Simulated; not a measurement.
# Pt4Pb2Bi2Au, r2SCAN: a self-consistent calculation at fixed positions

Program: an electronic-structure code (development build), plane waves with its own PAW datasets. The cell is a crystal's, with a point defect. It was generated, and needn't be a real material.

## Input

Lengths are in Å, energies in eV and positions fractional. Keys for the starting density, mixing and convergence are left out.

```yaml
crystal:
  lattice:
    - [3.674236, 4.517395, -0.014924]
    - [3.747013, -4.57754, 0.014821]
    - [-1.807694, 0.0328, -5.604012]
  atoms:
    - { symbol: Pt, position: [0.971769, 0.973096, 0.463149] }
    - { symbol: Pt, position: [0.54744, 0.536785, 0.463365] }
    - { symbol: Pt, position: [0.176339, 0.65452, 0.117526] }
    - { symbol: Pt, position: [0.658385, 0.187214, 0.124294] }
    - { symbol: Pb, position: [0.128692, 0.125512, 0.01325] }
    - { symbol: Pb, position: [0.641253, 0.636238, 0.026515] }
    - { symbol: Bi, position: [0.503478, 0.055097, 0.561796] }
    - { symbol: Bi, position: [0.060241, 0.506392, 0.588596] }
    - { symbol: Au, position: [0.232336, 0.890323, 0.737008] }
kpoints:
  mp_grid: { grid: [3, 3, 3], shift: [0.5, 0.0, 0.0] }
magnetization:
  spin_polarized: false
scf:
  occupations: { method: fermi_dirac }
  lower_state_search: "off"
hamiltonian:
  pseudopotentials: { kind: paw }
  xc: r2scan
basis:
  ecutwfc: 500
```

## Result

- Free energy: -111964.8764 eV per cell, -12440.5418 eV per atom (its zero depends on the PAW datasets)
- Energy extrapolated to zero smearing: -111964.8049 eV per cell
- Valence electrons: 149
- k-points at the start of the run: 14
- Spin: not polarised

Electrons near each atom are the smooth valence density's integral over a sphere (radii in Å: Pt 1.40, Pb 1.40, Bi 1.40, Au 1.40). The spheres may overlap, only waves up to 11 Å⁻¹ are summed, and the values aren't ionic charges.

| Atom | Electrons |
|---|---|
| Pt 1 | 17.34 |
| Pt 2 | 16.91 |
| Pt 3 | 16.94 |
| Pt 4 | 16.92 |
| Pb 5 | 12.44 |
| Pb 6 | 12.02 |
| Bi 7 | 13.17 |
| Bi 8 | 13.17 |
| Au 9 | 19.48 |

Long-wave Fourier components of the smooth valence density, as its integral over the cell times exp(-iG·r), in electrons:

| h k l | d, Å | Re | Im |
|---|---|---|---|
| 0 1 0 | 5.614 | 9.82 | 11.9 |
| 0 0 1 | 5.604 | -7.98 | -3.99 |
| 1 0 0 | 5.542 | 0.53 | -13.3 |
| 0 1 -1 | 4.574 | 4.95 | -15.3 |
| 1 -1 0 | 4.547 | -8.07 | -14.5 |
| 1 0 -1 | 4.511 | -18.2 | -7.06 |
| 0 1 1 | 3.550 | -9.49 | 7.26 |
| 1 0 1 | 3.543 | 17.2 | 1.51 |
| 1 -1 1 | 3.542 | 0.98 | -5.05 |
| 1 1 0 | 3.531 | 26.4 | -0.36 |
| 1 -1 -1 | 3.520 | -18.8 | 6.97 |
| 1 1 -1 | 3.513 | -17.7 | 6.87 |
| 0 2 0 | 2.807 | 21.9 | -26.2 |
| 0 2 -1 | 2.804 | -16.5 | -32.4 |

This state isn't known to be the ground state.
